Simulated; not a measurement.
# Pt9Ce3, r2SCAN: a self-consistent calculation at fixed positions

Program: an electronic-structure code (development build), plane waves with its own PAW datasets. The cell is a known structure type with other elements put in, then strained and with its atoms displaced. It was generated, and needn't be a real material.

## Input

Lengths are in Å, energies in eV and positions fractional. Keys for the starting density, mixing and convergence are left out.

```yaml
crystal:
  lattice:
    - [2.597464, 4.477691, -0.007499]
    - [-2.742962, 4.561694, -0.00968]
    - [0.052101, -3.029515, 8.668924]
  atoms:
    - { symbol: Pt, position: [0.582943, 0.086936, 0.252684] }
    - { symbol: Pt, position: [0.586142, 0.58533, 0.250911] }
    - { symbol: Pt, position: [0.064315, 0.579158, 0.24695] }
    - { symbol: Pt, position: [0.420439, 0.916243, 0.752993] }
    - { symbol: Pt, position: [0.927704, 0.422378, 0.750674] }
    - { symbol: Pt, position: [0.418374, 0.419309, 0.748426] }
    - { symbol: Pt, position: [0.323561, 0.331506, 0.991197] }
    - { symbol: Pt, position: [0.658209, 0.657505, 0.998044] }
    - { symbol: Ce, position: [0.117476, 0.143302, 0.417451] }
    - { symbol: Ce, position: [0.865543, 0.873155, 0.587836] }
    - { symbol: Ce, position: [0.996838, 0.010739, 0.994829] }
    - { symbol: Pt, position: [0.507978, 0.498374, 0.491341] }
kpoints:
  mp_grid: { grid: [4, 4, 2], shift: [0.5, 0.0, 0.5] }
magnetization:
  spin_polarized: false
scf:
  occupations: { method: gaussian, width: 0.0563 }
  lower_state_search: standard
hamiltonian:
  pseudopotentials: { kind: paw }
  xc: r2scan
basis:
  ecutwfc: 500
```

## Result

- Free energy: -132610.2018 eV per cell, -11050.8501 eV per atom (its zero depends on the PAW datasets)
- Energy extrapolated to zero smearing: -132610.1901 eV per cell
- Valence electrons: 198
- k-points at the start of the run: 16
- Spin: not polarised

Electrons near each atom are the smooth valence density's integral over a sphere (radii in Å: Pt 1.40, Ce 1.40). The spheres may overlap, only waves up to 11 Å⁻¹ are summed, and the values aren't ionic charges.

| Atom | Electrons |
|---|---|
| Pt 1 | 17.31 |
| Pt 2 | 17.40 |
| Pt 3 | 17.36 |
| Pt 4 | 17.33 |
| Pt 5 | 17.40 |
| Pt 6 | 17.39 |
| Pt 7 | 17.31 |
| Pt 8 | 17.32 |
| Ce 9 | 9.44 |
| Ce 10 | 9.44 |
| Ce 11 | 9.31 |
| Pt 12 | 17.32 |

Long-wave Fourier components of the smooth valence density, as its integral over the cell times exp(-iG·r), in electrons:

| h k l | d, Å | Re | Im |
|---|---|---|---|
| 0 0 1 | 8.663 | 9.44 | 0.86 |
| 0 1 0 | 4.586 | -37.1 | -1.49 |
| 1 0 0 | 4.465 | -33.7 | 1.89 |
| 1 1 -1 | 4.454 | -34.3 | -0.85 |
| 0 1 -1 | 4.391 | -9.55 | -0.77 |
| 0 0 2 | 4.332 | -27.8 | 4.11 |
| 1 0 -1 | 4.282 | -12.4 | -1.80 |
| 1 1 0 | 4.262 | -10.2 | -2.59 |
| 0 1 1 | 3.783 | 6.20 | 0.79 |
| 1 1 -2 | 3.716 | 10.9 | -2.60 |
| 1 0 1 | 3.716 | 10.1 | -2.06 |
| 0 1 -2 | 3.475 | -2.42 | -0.41 |
| 1 0 -2 | 3.419 | -2.12 | 1.44 |
| 1 1 1 | 3.404 | -4.70 | -1.42 |

This state isn't known to be the ground state.
